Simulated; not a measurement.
# Rh6Ta2, r2SCAN with spin-orbit coupling: a self-consistent calculation at fixed positions

Program: an electronic-structure code (development build), plane waves with its own PAW datasets. The cell is a known structure type with other elements put in, at an estimated volume. It was generated, and needn't be a real material.

## Input

Lengths are in Å, energies in eV and positions fractional. Keys for the starting density, mixing and convergence are left out.

```yaml
crystal:
  lattice:
    - [5.351025, 0.0, 0.0]
    - [0.0, 4.406044, 0.0]
    - [0.0, 0.0, 4.709443]
  atoms:
    - { symbol: Rh, position: [0.0, 0.5, 0.345], spin: 1, spin_axis: [0.0, 0.0, 1.0] }
    - { symbol: Rh, position: [0.5, 0.0, 0.655], spin: -1, spin_axis: [0.0, 0.0, 1.0] }
    - { symbol: Rh, position: [0.25, 0.0, 0.155], spin: 1, spin_axis: [0.0, 0.0, 1.0] }
    - { symbol: Rh, position: [0.75, 0.0, 0.155], spin: -1, spin_axis: [0.0, 0.0, 1.0] }
    - { symbol: Rh, position: [0.75, 0.5, 0.845], spin: 1, spin_axis: [0.0, 0.0, 1.0] }
    - { symbol: Rh, position: [0.25, 0.5, 0.845], spin: -1, spin_axis: [0.0, 0.0, 1.0] }
    - { symbol: Ta, position: [0.0, 0.0, 0.655] }
    - { symbol: Ta, position: [0.5, 0.5, 0.345] }
kpoints:
  mp_grid: { grid: [4, 4, 4], shift: [0.0, 0.0, 0.0] }
magnetization:
  noncollinear: true
  spin_orbit: true
scf:
  occupations: { method: fermi_dirac, width: 0.015 }
hamiltonian:
  pseudopotentials: { kind: paw_fr }
  xc: r2scan
basis:
  ecutwfc: 500
```

## Result

- Free energy: -58295.1840 eV per cell, -7286.8980 eV per atom (its zero depends on the PAW datasets)
- Energy extrapolated to zero smearing: -58295.1808 eV per cell
- Valence electrons: 128
- k-points at the start of the run: 40
- Spin: spinor wavefunctions, with every site's spin moment under 0.01 μB

Electrons near each atom are the smooth valence density's integral over a sphere (radii in Å: Rh 1.40, Ta 1.40). The spheres may overlap, only waves up to 11 Å⁻¹ are summed, and the values aren't ionic charges.

| Atom | Electrons |
|---|---|
| Rh 1 | 16.66 |
| Rh 2 | 16.66 |
| Rh 3 | 16.65 |
| Rh 4 | 16.65 |
| Rh 5 | 16.65 |
| Rh 6 | 16.65 |
| Ta 7 | 11.45 |
| Ta 8 | 11.45 |

Long-wave Fourier components of the smooth valence density, as the integral over the cell of the density times exp(-iG·r), in electrons:

| h k l | d, Å | Re | Im |
|---|---|---|---|
| 0 0 1 | 4.709 | 4.89 | 0.00 |
| 1 0 1 | 3.535 | 0.00 | -7.07 |
| 1 0 -1 | 3.535 | 0.00 | 7.07 |
| 1 1 0 | 3.401 | -8.54 | 0.00 |
| 1 -1 0 | 3.401 | -8.54 | 0.00 |
| 0 1 1 | 3.217 | 0.00 | -7.08 |
| 0 1 -1 | 3.217 | 0.00 | 7.08 |
| 1 1 1 | 2.757 | 4.61 | 0.00 |
| 1 1 -1 | 2.757 | 4.61 | 0.00 |
| 1 -1 1 | 2.757 | 4.61 | 0.00 |
| 1 -1 -1 | 2.757 | 4.61 | 0.00 |
| 2 0 0 | 2.675 | -7.92 | 0.00 |
| 0 0 2 | 2.355 | -21.8 | 0.00 |
| 2 0 1 | 2.326 | -32.8 | 0.00 |

This state isn't known to be the ground state.
